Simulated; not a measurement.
# S2Mn4, r2SCAN +U: a self-consistent calculation at fixed positions

Program: an electronic-structure code (development build), plane waves with its own PAW datasets. The cell is a known structure type with other elements put in, then strained and with its atoms displaced. It was generated, and needn't be a real material.

## Input

Lengths are in Å, energies in eV and positions fractional. Keys for the starting density, mixing and convergence are left out.

```yaml
crystal:
  lattice:
    - [4.955542, -0.014229, -0.084252]
    - [-2.490094, 4.429217, 0.050124]
    - [-0.11006, 0.012064, 6.684517]
  atoms:
    - { symbol: S, position: [0.338691, 0.661158, 0.252354], spin: 0.0 }
    - { symbol: S, position: [0.686046, 0.336612, 0.751533], spin: 0.0 }
    - { symbol: Mn, position: [0.012274, 0.011087, 0.014371], spin: 4.5 }
    - { symbol: Mn, position: [0.993682, 0.998896, 0.496307], spin: 4.5 }
    - { symbol: Mn, position: [0.656982, 0.318234, 0.26997], spin: 4.5 }
    - { symbol: Mn, position: [0.339076, 0.6615, 0.761538], spin: 4.5 }
kpoints:
  mp_grid: { grid: [4, 4, 3], shift: [0.5, 0.5, 0.5] }
magnetization:
  spin_polarized: true
scf:
  occupations: { method: fermi_dirac }
hamiltonian:
  pseudopotentials: { kind: paw }
  xc: r2scan
  hubbard:
    projectors: all-electron-ortho-atomic
    sites: [{ species: Mn, l: d, u_eff: 5.93 }]
basis:
  ecutwfc: 500
```

## Result

- Free energy: -17423.1786 eV per cell, -2903.8631 eV per atom (its zero depends on the PAW datasets)
- Energy extrapolated to zero smearing: -17423.1552 eV per cell
- Valence electrons: 72
- k-points at the start of the run: 24
- Spin: collinear
- Total spin moment of the cell: about -0.1 μB

Electrons near each atom are the smooth valence density's integral over a sphere (radii in Å: S 1.32, Mn 1.40). The spheres may overlap, only waves up to 11 Å⁻¹ are summed, and the values aren't ionic charges. The spin moments are the program's own, from other spheres that don't overlap.

| Atom | Electrons | Spin moment, μB |
|---|---|---|
| S 1 | 5.14 | -0.09 |
| S 2 | 5.13 | -0.09 |
| Mn 3 | 13.54 | -5.05 |
| Mn 4 | 13.55 | -5.03 |
| Mn 5 | 13.54 | 4.88 |
| Mn 6 | 13.51 | 4.86 |

Long-wave Fourier components of the smooth valence density, as its integral over the cell times exp(-iG·r), in electrons:

| h k l | d, Å | Re | Im |
|---|---|---|---|
| 0 0 1 | 6.682 | -0.80 | -1.47 |
| 0 1 0 | 4.422 | 8.54 | -1.55 |
| 1 -1 0 | 4.332 | 8.33 | 1.27 |
| 1 0 0 | 4.311 | 7.32 | -0.32 |
| 0 1 1 | 3.693 | -13.8 | -1.50 |
| 1 -1 -1 | 3.687 | 14.0 | 2.23 |
| 0 1 -1 | 3.682 | 14.0 | 3.61 |
| 1 0 -1 | 3.669 | -12.3 | -2.52 |
| 1 -1 1 | 3.585 | -13.2 | 0.59 |
| 1 0 1 | 3.578 | 12.8 | -3.69 |
| 0 0 2 | 3.341 | -6.18 | 3.00 |
| 1 -1 -2 | 2.686 | 29.3 | 2.59 |
| 1 0 -2 | 2.677 | 31.7 | 3.13 |
| 0 1 2 | 2.670 | 30.5 | -3.19 |

This state isn't known to be the ground state.
